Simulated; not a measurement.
# Nb2P2, PBEsol with spin-orbit coupling: a self-consistent calculation at fixed positions

Program: an electronic-structure code (development build), plane waves with its own PAW datasets. The cell is strained, with displaced atoms. It was generated, and needn't be a real material.

## Input

Lengths are in Å, energies in eV and positions fractional. Keys for the starting density, mixing and convergence are left out.

```yaml
crystal:
  lattice:
    - [-0.01595, 3.257518, -0.015904]
    - [3.196412, -0.01595, -0.006332]
    - [1.601068, 1.648, -5.52283]
  atoms:
    - { symbol: Nb, position: [0.011565, 0.005035, 0.024763], spin: 1, spin_axis: [0.26766, 0.27551, -0.92328] }
    - { symbol: Nb, position: [0.772089, 0.307003, 0.467194], spin: 1, spin_axis: [0.26766, 0.27551, -0.92328] }
    - { symbol: P, position: [0.515793, 0.525977, 0.958363] }
    - { symbol: P, position: [0.235263, 0.789227, 0.466326] }
kpoints:
  mp_grid: { grid: [6, 6, 3], shift: [0.5, 0.0, 0.0] }
magnetization:
  noncollinear: true
  spin_orbit: true
scf:
  occupations: { method: fermi_dirac }
hamiltonian:
  pseudopotentials: { kind: paw_fr }
  xc: pbesol
basis:
  ecutwfc: 420
```

## Result

- Free energy: -10473.1232 eV per cell, -2618.2808 eV per atom (its zero depends on the PAW datasets)
- Energy extrapolated to zero smearing: -10473.0954 eV per cell
- Valence electrons: 36
- k-points at the start of the run: 108
- Spin: spinor wavefunctions, with every site's spin moment under 0.01 μB

Electrons near each atom are the smooth valence density's integral over a sphere (radii in Å: Nb 1.40, P 1.39). The spheres may overlap, only waves up to 11 Å⁻¹ are summed, and the values aren't ionic charges.

| Atom | Electrons |
|---|---|
| Nb 1 | 12.05 |
| Nb 2 | 12.13 |
| P 3 | 5.37 |
| P 4 | 5.56 |

Long-wave Fourier components of the smooth valence density, as its integral over the cell times exp(-iG·r), in electrons:

| h k l | d, Å | Re | Im |
|---|---|---|---|
| 0 0 1 | 5.511 | 0.06 | -3.65 |
| 1 0 1 | 3.132 | 4.94 | -7.28 |
| 1 0 0 | 3.115 | 6.42 | 4.77 |
| 0 1 1 | 3.073 | 6.06 | 3.58 |
| 0 1 0 | 3.067 | 3.12 | -4.69 |
| 0 0 2 | 2.756 | 14.2 | 1.94 |
| 1 0 2 | 2.449 | 3.04 | 1.77 |
| 1 0 -1 | 2.426 | 2.52 | -3.12 |
| 0 1 2 | 2.416 | 4.02 | -6.26 |
| 0 1 -1 | 2.407 | 6.50 | 4.44 |
| 1 -1 0 | 2.293 | 0.13 | -1.43 |
| 1 1 1 | 2.270 | 0.03 | 0.09 |
| 1 -1 1 | 2.120 | 8.66 | 1.31 |
| 1 -1 -1 | 2.114 | 9.12 | 0.52 |

This state isn't known to be the ground state.
